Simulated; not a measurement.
# Rb4N4Se2, PBE: a self-consistent calculation at fixed positions

Program: an electronic-structure code (development build), plane waves with its own PAW datasets. The cell is a known structure type with other elements put in, then strained and with its atoms displaced. It was generated, and needn't be a real material.

## Input

Lengths are in Å, energies in eV and positions fractional. Keys for the starting density, mixing and convergence are left out.

```yaml
crystal:
  lattice:
    - [4.420416, 0.10187, -0.029308]
    - [-2.121986, 3.764926, 0.131895]
    - [-0.104036, 0.480551, 16.302687]
  atoms:
    - { symbol: Rb, position: [0.296564, 0.625169, 0.897866] }
    - { symbol: Rb, position: [0.662642, 0.3195, 0.39128] }
    - { symbol: Rb, position: [0.319973, 0.671588, 0.598849] }
    - { symbol: Rb, position: [0.64013, 0.315239, 0.096748] }
    - { symbol: "N", position: [0.3251, 0.672613, 0.080095] }
    - { symbol: "N", position: [0.699239, 0.367523, 0.575943] }
    - { symbol: "N", position: [0.31971, 0.635908, 0.418766] }
    - { symbol: "N", position: [0.67856, 0.336221, 0.924718] }
    - { symbol: Se, position: [0.960321, 0.986629, 0.255623] }
    - { symbol: Se, position: [0.976057, 0.969802, 0.747903] }
kpoints:
  mp_grid: { grid: [5, 5, 2], shift: [0.0, 0.5, 0.0] }
magnetization:
  spin_polarized: false
scf:
  occupations: { method: fermi_dirac }
  lower_state_search: "off"
hamiltonian:
  pseudopotentials: { kind: paw }
  xc: pbe
basis:
  ecutwfc: 420
```

## Result

- Free energy: -25523.7639 eV per cell, -2552.3764 eV per atom (its zero depends on the PAW datasets)
- Energy extrapolated to zero smearing: -25523.3377 eV per cell
- Valence electrons: 88
- k-points at the start of the run: 26
- Spin: not polarised

Electrons near each atom are the smooth valence density's integral over a sphere (radii in Å: Rb 1.40, N 1.02, Se 1.40). The spheres may overlap, only waves up to 11 Å⁻¹ are summed, and the values aren't ionic charges.

| Atom | Electrons |
|---|---|
| Rb 1 | 7.54 |
| Rb 2 | 7.55 |
| Rb 3 | 7.54 |
| Rb 4 | 7.55 |
| N 5 | 4.29 |
| N 6 | 4.27 |
| N 7 | 4.27 |
| N 8 | 4.30 |
| Se 9 | 14.60 |
| Se 10 | 14.60 |

Long-wave Fourier components of the smooth valence density, as its integral over the cell times exp(-iG·r), in electrons:

| h k l | d, Å | Re | Im |
|---|---|---|---|
| 0 0 1 | 16.279 | -0.45 | -0.46 |
| 0 0 2 | 8.139 | -10.4 | 1.11 |
| 0 0 3 | 5.426 | 3.23 | 0.11 |
| 0 0 4 | 4.070 | 0.23 | -2.98 |
| 1 0 0 | 3.900 | 7.61 | 3.93 |
| 1 0 1 | 3.808 | 4.43 | 1.44 |
| 0 1 0 | 3.808 | 4.53 | 2.31 |
| 1 0 -1 | 3.778 | -6.67 | -2.57 |
| 0 1 1 | 3.758 | -6.52 | -2.28 |
| 1 -1 0 | 3.745 | 5.38 | 1.42 |
| 1 -1 -1 | 3.684 | 1.28 | -0.50 |
| 0 1 -1 | 3.659 | 5.57 | 0.15 |
| 1 -1 1 | 3.616 | -2.29 | -0.38 |
| 1 0 2 | 3.542 | -29.6 | -3.52 |

This state isn't known to be the ground state.
